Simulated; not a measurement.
# Tl2K2, PBE with spin-orbit coupling: a self-consistent calculation at fixed positions

Program: an electronic-structure code (development build), plane waves with its own PAW datasets. The cell is a known structure type with other elements put in, then strained and with its atoms displaced. It was generated, and needn't be a real material.

## Input

Lengths are in Å, energies in eV and positions fractional. Keys for the starting density, mixing and convergence are left out.

```yaml
crystal:
  lattice:
    - [-0.075282, 4.104649, 4.164599]
    - [3.943614, 0.020121, 4.069196]
    - [4.142597, 4.20823, -0.178863]
  atoms:
    - { symbol: Tl, position: [0.491071, 0.497663, 0.500463] }
    - { symbol: Tl, position: [0.750801, 0.750189, 0.748913] }
    - { symbol: K, position: [0.994629, 0.994371, 0.00461] }
    - { symbol: K, position: [0.252554, 0.256774, 0.266643] }
kpoints:
  mp_grid: { grid: [4, 4, 4], shift: [0.0, 0.0, 0.5] }
magnetization:
  noncollinear: true
  spin_orbit: true
scf:
  occupations: { method: fermi_dirac }
hamiltonian:
  pseudopotentials: { kind: paw_fr }
  xc: pbe
basis:
  ecutwfc: 420
```

## Result

- Free energy: -26036.0268 eV per cell, -6509.0067 eV per atom (its zero depends on the PAW datasets)
- Energy extrapolated to zero smearing: -26036.0084 eV per cell
- Valence electrons: 44
- k-points at the start of the run: 32
- Spin: spinor wavefunctions, with every site's spin moment under 0.01 μB

Electrons near each atom are the smooth valence density's integral over a sphere (radii in Å: Tl 1.40, K 1.40). The spheres may overlap, only waves up to 11 Å⁻¹ are summed, and the values aren't ionic charges.

| Atom | Electrons |
|---|---|
| Tl 1 | 11.27 |
| Tl 2 | 11.26 |
| K 3 | 7.84 |
| K 4 | 7.85 |

Long-wave Fourier components of the smooth valence density, as the integral over the cell of the density times exp(-iG·r), in electrons:

| h k l | d, Å | Re | Im |
|---|---|---|---|
| 0 0 1 | 4.970 | -4.07 | 3.14 |
| 1 0 0 | 4.807 | -3.26 | 2.88 |
| 1 1 1 | 4.693 | -2.04 | -3.65 |
| 0 1 0 | 4.660 | -3.43 | 3.25 |
| 1 1 0 | 4.199 | -0.03 | 1.51 |
| 1 0 1 | 4.144 | 0.03 | 1.28 |
| 0 1 1 | 4.073 | 0.07 | 1.02 |
| 1 0 -1 | 3.024 | 24.0 | 1.09 |
| 0 1 -1 | 2.977 | 23.6 | 0.69 |
| 1 1 2 | 2.948 | 23.2 | -0.76 |
| 2 1 1 | 2.923 | 23.0 | 0.29 |
| 1 -1 0 | 2.864 | 22.6 | 0.36 |
| 1 2 1 | 2.832 | 22.2 | -0.08 |
| 1 1 -1 | 2.590 | -1.11 | 1.39 |

This state isn't known to be the ground state.
